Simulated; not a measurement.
# Ag2Mg2Sb2, a composed functional: a self-consistent calculation at fixed positions

Program: an electronic-structure code (development build), plane waves with its own PAW datasets. The cell is strained, with displaced atoms. It was generated, and needn't be a real material.

## Input

Lengths are in Å, energies in eV and positions fractional. Keys for the starting density, mixing and convergence are left out.

```yaml
crystal:
  lattice:
    - [-3.524071, 6.682799, 3.440909]
    - [3.442347, -0.0579, 3.474986]
    - [3.32709, 3.21423, 0.057357]
  atoms:
    - { symbol: Ag, position: [0.130089, 0.40775, 0.218166] }
    - { symbol: Ag, position: [0.624699, 0.956333, 0.161413] }
    - { symbol: Mg, position: [0.269485, 0.802325, 0.447986] }
    - { symbol: Mg, position: [0.771745, 0.256595, 0.530452] }
    - { symbol: Sb, position: [0.977741, 0.957974, 0.087177] }
    - { symbol: Sb, position: [0.500563, 0.474763, 9.4e-05] }
kpoints:
  mp_grid: { grid: [1, 3, 3], shift: [0, 0, 0] }
magnetization:
  spin_polarized: false
scf:
  occupations: { method: fermi_dirac }
hamiltonian:
  pseudopotentials: { kind: paw }
  xc:
    exchange: hjs_pbesol
    correlation: pbesol
    exx: { coeff: 0.3, omega: 0.155 }
basis:
  ecutwfc: 420
```

## Result

The hybrid ran on the mesh above. Its free energy and density were then corrected to a 3×4×5 mesh, by adding the change that a PBEsol run showed between the two meshes.

- Free energy: -31806.8973 eV per cell, -5301.1496 eV per atom (its zero depends on the PAW datasets)
- Valence electrons: 88
- k-points at the start of the run: 5
- Spin: not polarised

Electrons near each atom are the smooth valence density's integral over a sphere (radii in Å: Ag 1.40, Mg 1.40, Sb 1.40). The spheres may overlap, only waves up to 11 Å⁻¹ are summed, and the values aren't ionic charges.

| Atom | Electrons |
|---|---|
| Ag 1 | 18.08 |
| Ag 2 | 18.22 |
| Mg 3 | 8.71 |
| Mg 4 | 8.83 |
| Sb 5 | 13.10 |
| Sb 6 | 13.11 |

Long-wave Fourier components of the smooth valence density, as the integral over the cell of the density times exp(-iG·r), in electrons:

| h k l | d, Å | Re | Im |
|---|---|---|---|
| 1 0 0 | 7.896 | -0.41 | 1.52 |
| 0 1 0 | 4.153 | 3.93 | -3.52 |
| 0 1 1 | 4.069 | 2.09 | -4.44 |
| 1 -1 0 | 3.972 | -3.86 | 23.7 |
| 2 0 0 | 3.948 | 5.22 | -22.7 |
| 1 0 1 | 3.925 | -10.3 | -1.63 |
| 1 1 1 | 3.879 | 6.06 | 33.3 |
| 0 0 1 | 3.794 | 15.3 | -33.0 |
| 1 1 0 | 3.437 | 7.28 | 10.8 |
| 1 -1 -1 | 3.402 | 5.81 | 3.23 |
| 2 0 1 | 3.289 | 7.77 | -14.3 |
| 2 -1 0 | 3.148 | 2.24 | -0.34 |
| 2 1 1 | 3.092 | -0.54 | -1.86 |
| 1 0 -1 | 3.070 | -0.10 | 8.94 |

This state isn't known to be the ground state.
